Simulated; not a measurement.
# Y2F6Ag2Ba2, LDA: a self-consistent calculation at fixed positions

Program: an electronic-structure code (development build), plane waves with its own PAW datasets. The cell is a known structure type with other elements put in, at an estimated volume, with no exact symmetry. It was generated, and needn't be a real material.

## Input

Lengths are in Å, energies in eV and positions fractional. Keys for the starting density, mixing and convergence are left out.

```yaml
crystal:
  lattice:
    - [3.73894167, -0.01044656, -0.01160417]
    - [1.88675872, -6.25259632, -0.01929012]
    - [0.02911575, -0.02044974, -9.36410438]
  atoms:
    - { symbol: "Y", position: [0.057029, 0.964487, 0.003645] }
    - { symbol: "Y", position: [0.93616, 0.962323, 0.4939] }
    - { symbol: F, position: [0.652309, 0.71555, 0.961083] }
    - { symbol: F, position: [0.318383, 0.301837, 0.446276] }
    - { symbol: F, position: [0.431015, 0.240319, 0.06572] }
    - { symbol: F, position: [0.662219, 0.68752, 0.560274] }
    - { symbol: Ag, position: [0.53019, 0.911607, 0.78655] }
    - { symbol: Ag, position: [0.466023, 0.094845, 0.247373] }
    - { symbol: F, position: [0.023655, 0.847325, 0.243529] }
    - { symbol: F, position: [0.971284, 0.147368, 0.760611] }
    - { symbol: Ba, position: [0.263373, 0.504085, 0.754022] }
    - { symbol: Ba, position: [0.69413, 0.509103, 0.236648] }
kpoints:
  mp_grid: { grid: [5, 3, 2], shift: [0.5, 0.5, 0.5] }
magnetization:
  spin_polarized: false
scf:
  occupations: { method: cold, width: 0.1146 }
  lower_state_search: "off"
hamiltonian:
  pseudopotentials: { kind: paw }
  xc: lda
basis:
  ecutwfc: 420
```

## Result

- Free energy: -38735.2488 eV per cell, -3227.9374 eV per atom (its zero depends on the PAW datasets)
- Energy extrapolated to zero smearing: -38735.2429 eV per cell
- Valence electrons: 122
- k-points at the start of the run: 15
- Spin: not polarised

Electrons near each atom are the smooth valence density's integral over a sphere (radii in Å: Y 1.40, F 0.96, Ag 1.40, Ba 1.40). The spheres may overlap, only waves up to 11 Å⁻¹ are summed, and the values aren't ionic charges.

| Atom | Electrons |
|---|---|
| Y 1 | 8.95 |
| Y 2 | 8.77 |
| F 3 | 6.72 |
| F 4 | 6.63 |
| F 5 | 6.72 |
| F 6 | 6.65 |
| Ag 7 | 18.41 |
| Ag 8 | 18.50 |
| F 9 | 6.70 |
| F 10 | 6.66 |
| Ba 11 | 7.38 |
| Ba 12 | 7.38 |

Long-wave Fourier components of the smooth valence density, as its integral over the cell times exp(-iG·r), in electrons:

| h k l | d, Å | Re | Im |
|---|---|---|---|
| 0 0 1 | 9.364 | 6.15 | -1.86 |
| 0 1 0 | 6.247 | 33.4 | 3.89 |
| 0 1 1 | 5.207 | -8.95 | 1.04 |
| 0 1 -1 | 5.186 | 21.7 | 3.17 |
| 0 0 2 | 4.682 | -20.3 | 4.37 |
| 0 1 2 | 3.754 | -14.3 | 10.0 |
| 0 1 -2 | 3.739 | -9.65 | -1.27 |
| 1 1 0 | 3.587 | -19.6 | 3.62 |
| 1 0 0 | 3.576 | -20.8 | 1.74 |
| 1 1 1 | 3.358 | 15.4 | -4.67 |
| 1 0 1 | 3.346 | -10.3 | 1.18 |
| 1 1 -1 | 3.342 | -16.2 | -4.22 |
| 1 0 -1 | 3.336 | -0.48 | -2.80 |
| 0 2 0 | 3.124 | 5.45 | 0.32 |

This state isn't known to be the ground state.
